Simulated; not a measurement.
# Au7K4Ge2, PBE: a self-consistent calculation at fixed positions

Program: an electronic-structure code (development build), plane waves with its own PAW datasets. The cell is strained, with displaced atoms. It was generated, and needn't be a real material.

## Input

Lengths are in Å, energies in eV and positions fractional. Keys for the starting density, mixing and convergence are left out.

```yaml
crystal:
  lattice:
    - [6.412817, -0.020038, 0.04806]
    - [-3.223762, 5.485802, -0.213791]
    - [0.081317, -3.968514, 9.070161]
  atoms:
    - { symbol: Au, position: [0.001489, 0.004514, 0.997053] }
    - { symbol: K, position: [0.184477, 0.378237, 0.571136] }
    - { symbol: K, position: [0.811625, 0.625734, 0.434387] }
    - { symbol: Au, position: [0.782154, 0.99037, 0.759045] }
    - { symbol: Au, position: [0.777062, 0.553754, 0.758038] }
    - { symbol: Au, position: [0.205183, 0.990949, 0.766955] }
    - { symbol: Au, position: [0.227362, 0.012216, 0.240567] }
    - { symbol: Au, position: [0.785756, 0.013633, 0.240639] }
    - { symbol: Au, position: [0.228678, 0.458862, 0.240242] }
    - { symbol: Ge, position: [0.45105, 0.90669, 0.363337] }
    - { symbol: Ge, position: [0.54106, 0.086066, 0.634363] }
    - { symbol: K, position: [0.306732, 0.616858, 0.937225] }
    - { symbol: K, position: [0.691391, 0.375801, 0.059921] }
kpoints:
  mp_grid: { grid: [4, 4, 2], shift: [0.0, 0.0, 0.5] }
magnetization:
  spin_polarized: false
scf:
  occupations: { method: methfessel_paxton, width: 0.0328 }
  lower_state_search: "off"
hamiltonian:
  pseudopotentials: { kind: paw }
  xc: pbe
basis:
  ecutwfc: 420
```

## Result

- Free energy: -106789.6092 eV per cell, -8214.5853 eV per atom (its zero depends on the PAW datasets)
- Energy extrapolated to zero smearing: -106789.6090 eV per cell
- Valence electrons: 197
- k-points at the start of the run: 16
- Spin: not polarised

Electrons near each atom are the smooth valence density's integral over a sphere (radii in Å: Au 1.40, K 1.40, Ge 1.40). The spheres may overlap, only waves up to 11 Å⁻¹ are summed, and the values aren't ionic charges.

| Atom | Electrons |
|---|---|
| Au 1 | 18.04 |
| K 2 | 7.85 |
| K 3 | 7.85 |
| Au 4 | 17.98 |
| Au 5 | 18.05 |
| Au 6 | 18.01 |
| Au 7 | 17.93 |
| Au 8 | 17.94 |
| Au 9 | 18.06 |
| Ge 10 | 13.61 |
| Ge 11 | 13.39 |
| K 12 | 7.85 |
| K 13 | 7.85 |

Long-wave Fourier components of the smooth valence density, as the integral over the cell of the density times exp(-iG·r), in electrons:

| h k l | d, Å | Re | Im |
|---|---|---|---|
| 0 0 1 | 8.927 | 7.71 | 0.54 |
| 0 1 -1 | 5.430 | 8.64 | -1.53 |
| 1 0 0 | 5.380 | 11.7 | -0.71 |
| 1 -1 0 | 5.378 | 10.7 | 0.67 |
| 1 -1 1 | 5.213 | 49.5 | 2.89 |
| 1 0 -1 | 5.142 | 49.8 | -3.68 |
| 0 1 0 | 4.941 | 48.8 | 0.38 |
| 0 0 2 | 4.463 | -59.9 | 1.41 |
| 0 1 -2 | 4.387 | -4.37 | -3.03 |
| 1 0 1 | 4.212 | -3.50 | 1.76 |
| 1 -1 -1 | 4.172 | -3.37 | -3.02 |
| 1 -1 2 | 3.949 | -0.11 | 0.78 |
| 1 0 -2 | 3.887 | -2.79 | -0.80 |
| 0 1 1 | 3.698 | 1.05 | -0.62 |

This state isn't known to be the ground state.
